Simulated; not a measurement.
# Pd4Al6La2, revPBE: a self-consistent calculation at fixed positions

Program: an electronic-structure code (development build), plane waves with its own PAW datasets. The cell is a crystal's, with a point defect. It was generated, and needn't be a real material.

## Input

Lengths are in Å, energies in eV and positions fractional. Keys for the starting density, mixing and convergence are left out.

```yaml
crystal:
  lattice:
    - [5.449038, -0.144022, 0.155225]
    - [-2.849246, 4.717492, -0.0691]
    - [0.238224, 0.015085, 8.322178]
  atoms:
    - { symbol: Pd, position: [0.340074, 0.67299, 0.007382] }
    - { symbol: Pd, position: [0.339944, 0.662598, 0.50728] }
    - { symbol: Al, position: [0.687941, 0.348089, 0.995578] }
    - { symbol: Pd, position: [0.667334, 0.336721, 0.496785] }
    - { symbol: La, position: [0.004557, 3.3e-05, 0.992031] }
    - { symbol: La, position: [0.006812, 0.994584, 0.495497] }
    - { symbol: Pd, position: [0.513923, 0.994296, 0.248475] }
    - { symbol: Al, position: [0.495923, 0.998694, 0.739693] }
    - { symbol: Al, position: [0.525031, 0.510591, 0.239802] }
    - { symbol: Al, position: [0.489053, 0.490387, 0.742798] }
    - { symbol: Al, position: [0.999406, 0.490491, 0.254851] }
    - { symbol: Al, position: [0.984622, 0.496036, 0.747622] }
kpoints:
  mp_grid: { grid: [4, 4, 2], shift: [0.0, 0.0, 0.0] }
magnetization:
  spin_polarized: false
scf:
  occupations: { method: fermi_dirac, width: 0.0387 }
  lower_state_search: "off"
hamiltonian:
  pseudopotentials: { kind: paw }
  xc: revpbe
basis:
  ecutwfc: 420
```

## Result

- Free energy: -43672.5723 eV per cell, -3639.3810 eV per atom (its zero depends on the PAW datasets)
- Energy extrapolated to zero smearing: -43672.5603 eV per cell
- Valence electrons: 112
- k-points at the start of the run: 20
- Spin: not polarised

Electrons near each atom are the smooth valence density's integral over a sphere (radii in Å: Pd 1.40, Al 1.40, La 1.40). The spheres may overlap, only waves up to 11 Å⁻¹ are summed, and the values aren't ionic charges.

| Atom | Electrons |
|---|---|
| Pd 1 | 17.54 |
| Pd 2 | 17.56 |
| Al 3 | 2.40 |
| Pd 4 | 17.59 |
| La 5 | 8.31 |
| La 6 | 8.27 |
| Pd 7 | 17.55 |
| Al 8 | 2.41 |
| Al 9 | 2.31 |
| Al 10 | 2.35 |
| Al 11 | 2.42 |
| Al 12 | 2.44 |

Long-wave Fourier components of the smooth valence density, as the integral over the cell of the density times exp(-iG·r), in electrons:

| h k l | d, Å | Re | Im |
|---|---|---|---|
| 0 0 1 | 8.312 | -14.5 | -14.5 |
| 1 -1 0 | 4.804 | -24.6 | 12.9 |
| 0 1 0 | 4.641 | 0.78 | 12.5 |
| 1 0 0 | 4.585 | -26.4 | -9.63 |
| 1 -1 1 | 4.248 | 7.09 | 24.5 |
| 0 0 2 | 4.156 | 35.6 | -1.70 |
| 1 0 1 | 4.105 | 8.08 | 2.11 |
| 1 -1 -1 | 4.076 | 3.86 | -1.92 |
| 0 1 1 | 4.062 | 7.91 | -1.30 |
| 0 1 -1 | 4.042 | 6.99 | 23.8 |
| 1 0 -1 | 3.931 | 4.68 | -23.7 |
| 1 -1 2 | 3.220 | 6.56 | 10.1 |
| 1 0 2 | 3.161 | -0.16 | -8.68 |
| 0 1 2 | 3.105 | -17.7 | 11.1 |

This state isn't known to be the ground state.
